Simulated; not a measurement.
# O4N4Nb4, r2SCAN: a self-consistent calculation at fixed positions

Program: an electronic-structure code (development build), plane waves with its own PAW datasets. The cell matches entry 1525453 of the Crystallography Open Database, at 1.039 times its volume per atom.

## Input

Lengths are in Å, energies in eV and positions fractional. Keys for the starting density, mixing and convergence are left out.

```yaml
crystal:
  lattice:
    - [5.0343707, 0.0, 0.0]
    - [0.0, 5.09818667, 0.0]
    - [-0.93422523, 0.0, 5.17663979]
  atoms:
    - { symbol: O, position: [0.0636, 0.3244, 0.3476] }
    - { symbol: O, position: [0.9364, 0.8244, 0.1524] }
    - { symbol: O, position: [0.9364, 0.6756, 0.6524] }
    - { symbol: O, position: [0.0636, 0.1756, 0.8476] }
    - { symbol: "N", position: [0.4402, 0.7546, 0.4782] }
    - { symbol: "N", position: [0.5598, 0.2546, 0.0218] }
    - { symbol: "N", position: [0.5598, 0.2454, 0.5218] }
    - { symbol: "N", position: [0.4402, 0.7454, 0.9782] }
    - { symbol: Nb, position: [0.2911, 0.0472, 0.2151] }
    - { symbol: Nb, position: [0.7089, 0.5472, 0.2849] }
    - { symbol: Nb, position: [0.7089, 0.9528, 0.7849] }
    - { symbol: Nb, position: [0.2911, 0.4528, 0.7151] }
kpoints:
  mp_grid: { grid: [4, 4, 4], shift: [0.5, 0.0, 0.0] }
magnetization:
  spin_polarized: false
scf:
  occupations: { method: fermi_dirac, width: 0.0871 }
  lower_state_search: "off"
hamiltonian:
  pseudopotentials: { kind: paw }
  xc: r2scan
basis:
  ecutwfc: 500
```

## Result

- Free energy: -22081.3833 eV per cell, -1840.1153 eV per atom (its zero depends on the PAW datasets)
- Energy extrapolated to zero smearing: -22081.3833 eV per cell
- Valence electrons: 96
- k-points at the start of the run: 24
- Spin: not polarised

Electrons near each atom are the smooth valence density's integral over a sphere (radii in Å: O 0.95, N 1.02, Nb 1.40). The spheres may overlap, only waves up to 11 Å⁻¹ are summed, and the values aren't ionic charges.

| Atom | Electrons |
|---|---|
| O 1 | 5.79 |
| O 2 | 5.79 |
| O 3 | 5.79 |
| O 4 | 5.79 |
| N 5 | 5.05 |
| N 6 | 5.05 |
| N 7 | 5.05 |
| N 8 | 5.05 |
| Nb 9 | 11.61 |
| Nb 10 | 11.61 |
| Nb 11 | 11.61 |
| Nb 12 | 11.61 |

Long-wave Fourier components of the smooth valence density, as its integral over the cell times exp(-iG·r), in electrons:

| h k l | d, Å | Re | Im |
|---|---|---|---|
| 1 0 0 | 4.954 | -6.36 | 0.00 |
| 0 1 1 | 3.632 | 11.3 | 0.00 |
| 0 1 -1 | 3.632 | 11.3 | 0.00 |
| 1 1 0 | 3.553 | -9.79 | 0.00 |
| 1 -1 0 | 3.553 | 9.79 | 0.00 |
| 1 1 -1 | 3.121 | 25.5 | 0.00 |
| 1 -1 -1 | 3.121 | 25.5 | 0.00 |
| 1 1 1 | 2.769 | -16.2 | 0.00 |
| 1 -1 1 | 2.769 | -16.2 | 0.00 |
| 0 0 2 | 2.588 | -13.9 | 0.00 |
| 0 2 0 | 2.549 | -3.58 | 0.00 |
| 1 0 -2 | 2.482 | -8.76 | 0.00 |
| 2 0 0 | 2.477 | 1.18 | 0.00 |
| 0 1 2 | 2.308 | 6.98 | 0.00 |

This state isn't known to be the ground state.
